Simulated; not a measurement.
# AgIr3, r2SCAN: a self-consistent calculation at fixed positions

Program: an electronic-structure code (development build), plane waves with its own PAW datasets. The cell is a known structure type with other elements put in, then strained and with its atoms displaced. It was generated, and needn't be a real material.

## Input

Lengths are in Å, energies in eV and positions fractional. Keys for the starting density, mixing and convergence are left out.

```yaml
crystal:
  lattice:
    - [3.743383, -0.019292, 0.021245]
    - [-0.019292, 3.662551, -0.003282]
    - [0.021245, -0.003282, 3.717582]
  atoms:
    - { symbol: Ag, position: [0.017688, 0.020006, 0.949354] }
    - { symbol: Ir, position: [0.003607, 0.483145, 0.528701] }
    - { symbol: Ir, position: [0.498446, 0.053048, 0.478156] }
    - { symbol: Ir, position: [0.494433, 0.558329, 0.993722] }
kpoints:
  mp_grid: { grid: [5, 5, 5], shift: [0.5, 0.0, 0.0] }
magnetization:
  spin_polarized: false
scf:
  occupations: { method: fermi_dirac }
  lower_state_search: "off"
hamiltonian:
  pseudopotentials: { kind: paw }
  xc: r2scan
basis:
  ecutwfc: 500
```

## Result

- Free energy: -43445.5171 eV per cell, -10861.3793 eV per atom (its zero depends on the PAW datasets)
- Energy extrapolated to zero smearing: -43445.4530 eV per cell
- Valence electrons: 70
- k-points at the start of the run: 63
- Spin: not polarised

Electrons near each atom are the smooth valence density's integral over a sphere (radii in Å: Ag 1.40, Ir 1.40). The spheres may overlap, only waves up to 11 Å⁻¹ are summed, and the values aren't ionic charges.

| Atom | Electrons |
|---|---|
| Ag 1 | 19.16 |
| Ir 2 | 16.73 |
| Ir 3 | 16.65 |
| Ir 4 | 16.59 |

Long-wave Fourier components of the smooth valence density, as its integral over the cell times exp(-iG·r), in electrons:

| h k l | d, Å | Re | Im |
|---|---|---|---|
| 1 0 0 | 3.743 | 2.41 | -2.41 |
| 0 0 1 | 3.717 | 2.10 | 5.47 |
| 0 1 0 | 3.662 | 2.60 | -2.67 |
| 1 0 1 | 2.653 | 2.55 | 4.75 |
| 1 -1 0 | 2.631 | 2.58 | 1.75 |
| 1 0 -1 | 2.623 | 1.70 | -7.12 |
| 0 1 -1 | 2.611 | 2.88 | 4.89 |
| 0 1 1 | 2.607 | 3.07 | 5.95 |
| 1 1 0 | 2.604 | 2.39 | -3.41 |
| 1 -1 1 | 2.157 | 26.5 | 6.80 |
| 1 1 1 | 2.140 | 27.9 | -2.91 |
| 1 -1 -1 | 2.139 | 27.3 | 1.19 |
| 1 1 -1 | 2.126 | 25.4 | -8.22 |
| 2 0 0 | 1.871 | 22.4 | -1.45 |

This state isn't known to be the ground state.
